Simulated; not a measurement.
# K4Ag2S8Nb2, LDA: a self-consistent calculation at fixed positions

Program: an electronic-structure code (development build), plane waves with its own PAW datasets. The cell matches entry 4027809 of the Crystallography Open Database, at 1.003 times its volume per atom.

## Input

Lengths are in Å, energies in eV and positions fractional. Keys for the starting density, mixing and convergence are left out.

```yaml
crystal:
  lattice:
    - [0.0, 6.60677526, 11.33326457]
    - [2.95931082, 0.0, 11.33326457]
    - [2.95931082, 6.60677526, 0.0]
  atoms:
    - { symbol: K, position: [0.55557, 0.55557, 0.19443] }
    - { symbol: K, position: [0.19443, 0.19443, 0.55557] }
    - { symbol: K, position: [0.44443, 0.44443, 0.80557] }
    - { symbol: K, position: [0.80557, 0.80557, 0.44443] }
    - { symbol: Ag, position: [0.875, 0.875, 0.875] }
    - { symbol: Ag, position: [0.125, 0.125, 0.125] }
    - { symbol: S, position: [0.24972, 0.8835, 0.7933] }
    - { symbol: S, position: [0.8835, 0.24972, 0.57348] }
    - { symbol: S, position: [0.57348, 0.7933, 0.8835] }
    - { symbol: S, position: [0.7933, 0.57348, 0.24972] }
    - { symbol: S, position: [0.75028, 0.1165, 0.2067] }
    - { symbol: S, position: [0.1165, 0.75028, 0.42652] }
    - { symbol: S, position: [0.42652, 0.2067, 0.1165] }
    - { symbol: S, position: [0.2067, 0.42652, 0.75028] }
    - { symbol: Nb, position: [0.375, 0.375, 0.375] }
    - { symbol: Nb, position: [0.625, 0.625, 0.625] }
kpoints:
  mp_grid: { grid: [4, 4, 4], shift: [0.0, 0.0, 0.0] }
magnetization:
  spin_polarized: false
scf:
  occupations: { method: fermi_dirac }
  lower_state_search: "off"
hamiltonian:
  pseudopotentials: { kind: paw }
  xc: lda
basis:
  ecutwfc: 420
```

## Result

- Free energy: -36758.4542 eV per cell, -2297.4034 eV per atom (its zero depends on the PAW datasets)
- Energy extrapolated to zero smearing: -36758.4542 eV per cell
- Valence electrons: 148
- k-points at the start of the run: 18
- Spin: not polarised

Electrons near each atom are the smooth valence density's integral over a sphere (radii in Å: K 1.40, Ag 1.40, S 1.32, Nb 1.40). The spheres may overlap, only waves up to 11 Å⁻¹ are summed, and the values aren't ionic charges.

| Atom | Electrons |
|---|---|
| K 1 | 7.80 |
| K 2 | 7.80 |
| K 3 | 7.80 |
| K 4 | 7.80 |
| Ag 5 | 18.13 |
| Ag 6 | 18.13 |
| S 7 | 5.35 |
| S 8 | 5.35 |
| S 9 | 5.35 |
| S 10 | 5.35 |
| S 11 | 5.35 |
| S 12 | 5.35 |
| S 13 | 5.35 |
| S 14 | 5.35 |
| Nb 15 | 11.73 |
| Nb 16 | 11.73 |

Long-wave Fourier components of the smooth valence density, as its integral over the cell times exp(-iG·r), in electrons:

| h k l | d, Å | Re | Im |
|---|---|---|---|
| 0 1 -1 | 5.708 | 43.4 | 0.00 |
| 2 1 1 | 5.708 | -43.4 | 0.00 |
| 2 2 0 | 5.667 | -53.3 | 0.00 |
| 0 0 1 | 5.254 | 1.48 | 0.00 |
| 0 1 0 | 5.254 | 1.48 | 0.00 |
| 1 0 0 | 5.254 | 1.48 | 0.00 |
| 1 1 1 | 5.254 | -1.48 | 0.00 |
| 1 1 -1 | 4.394 | 12.2 | 0.00 |
| 2 1 0 | 4.394 | -12.2 | 0.00 |
| 1 2 0 | 4.394 | -12.2 | 0.00 |
| 2 2 1 | 4.394 | -12.2 | 0.00 |
| 1 0 2 | 3.491 | 2.72 | 0.00 |
| 1 -1 1 | 3.491 | -2.72 | 0.00 |
| 2 0 1 | 3.491 | 2.72 | 0.00 |

This state isn't known to be the ground state.
